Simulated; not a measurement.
# Cr2N2, PBE: a self-consistent calculation at fixed positions

Program: an electronic-structure code (development build), plane waves with its own PAW datasets. The cell is a known structure type with other elements put in, at an estimated volume, with no exact symmetry. It was generated, and needn't be a real material.

## Input

Lengths are in Å, energies in eV and positions fractional. Keys for the starting density, mixing and convergence are left out.

```yaml
crystal:
  lattice:
    - [-0.003528, 1.997622, 1.981852]
    - [1.994127, -0.004121, 1.982445]
    - [4.005902, 4.014078, -0.02589]
  atoms:
    - { symbol: Cr, position: [0.009709, 0.977262, 0.0052075], spin: 1.77, spin_axis: [0.0, 0.0, 1.0] }
    - { symbol: "N", position: [0.502613, 0.539001, 0.233087] }
    - { symbol: Cr, position: [0.009709, 0.977262, 0.5052075], spin: 1.77, spin_axis: [1.0, 0.0, 0.0] }
    - { symbol: "N", position: [0.502613, 0.539001, 0.733087] }
kpoints:
  mp_grid: { grid: [8, 8, 4], shift: [0.5, 0.5, 0.0] }
magnetization:
  noncollinear: true
  spin_orbit: false
scf:
  occupations: { method: fermi_dirac }
hamiltonian:
  pseudopotentials: { kind: paw }
  xc: pbe
basis:
  ecutwfc: 420
```

## Result

The moments were held by a constraint that the input above leaves out: spin_locking {"lock_directions": true}.

- Free energy: -7524.5638 eV per cell, -1881.1410 eV per atom (its zero depends on the PAW datasets)
- Energy extrapolated to zero smearing: -7524.5118 eV per cell
- Valence electrons: 38
- k-points at the start of the run: 128
- Spin: spinor wavefunctions
- Total spin moment of the cell: about (2.0, 0.0, 2.0) μB

Electrons near each atom are the smooth valence density's integral over a sphere (radii in Å: Cr 1.40, N 1.02). The spheres may overlap, only waves up to 11 Å⁻¹ are summed, and the values aren't ionic charges. The spin moments are the program's own, under a smooth weight round each atom that overlaps its neighbours', so an atom can show some of a neighbour's spin and they needn't add up to the total.

| Atom | Electrons | Spin moment (x, y, z), μB |
|---|---|---|
| Cr 1 | 14.72 | 0.01, 0.00, 1.79 |
| N 2 | 5.20 | 0.19, 0.00, 0.28 |
| Cr 3 | 14.72 | 1.79, 0.00, 0.01 |
| N 4 | 5.20 | 0.28, 0.00, 0.19 |

Long-wave Fourier components of the smooth valence density, as its integral over the cell times exp(-iG·r), in electrons:

| h k l | d, Å | Re | Im |
|---|---|---|---|
| 0 0 2 | 2.319 | 10.2 | -2.19 |
| 0 1 0 | 2.305 | 10.1 | 3.53 |
| 1 0 0 | 2.304 | 10.0 | -0.86 |
| 1 1 2 | 2.299 | 10.1 | 0.52 |
| 1 0 2 | 2.004 | 17.3 | -0.85 |
| 0 1 2 | 2.000 | 17.4 | 0.89 |
| 1 1 0 | 1.989 | 17.1 | 0.00 |
| 1 1 4 | 1.418 | 9.86 | -0.09 |
| 0 1 -2 | 1.417 | 9.50 | 0.84 |
| 1 0 -2 | 1.415 | 9.80 | -0.39 |
| 1 -1 0 | 1.414 | 9.60 | -1.19 |
| 2 1 2 | 1.407 | 9.68 | -0.47 |
| 1 2 2 | 1.406 | 9.51 | 0.72 |
| 1 0 4 | 1.211 | 4.83 | -1.46 |
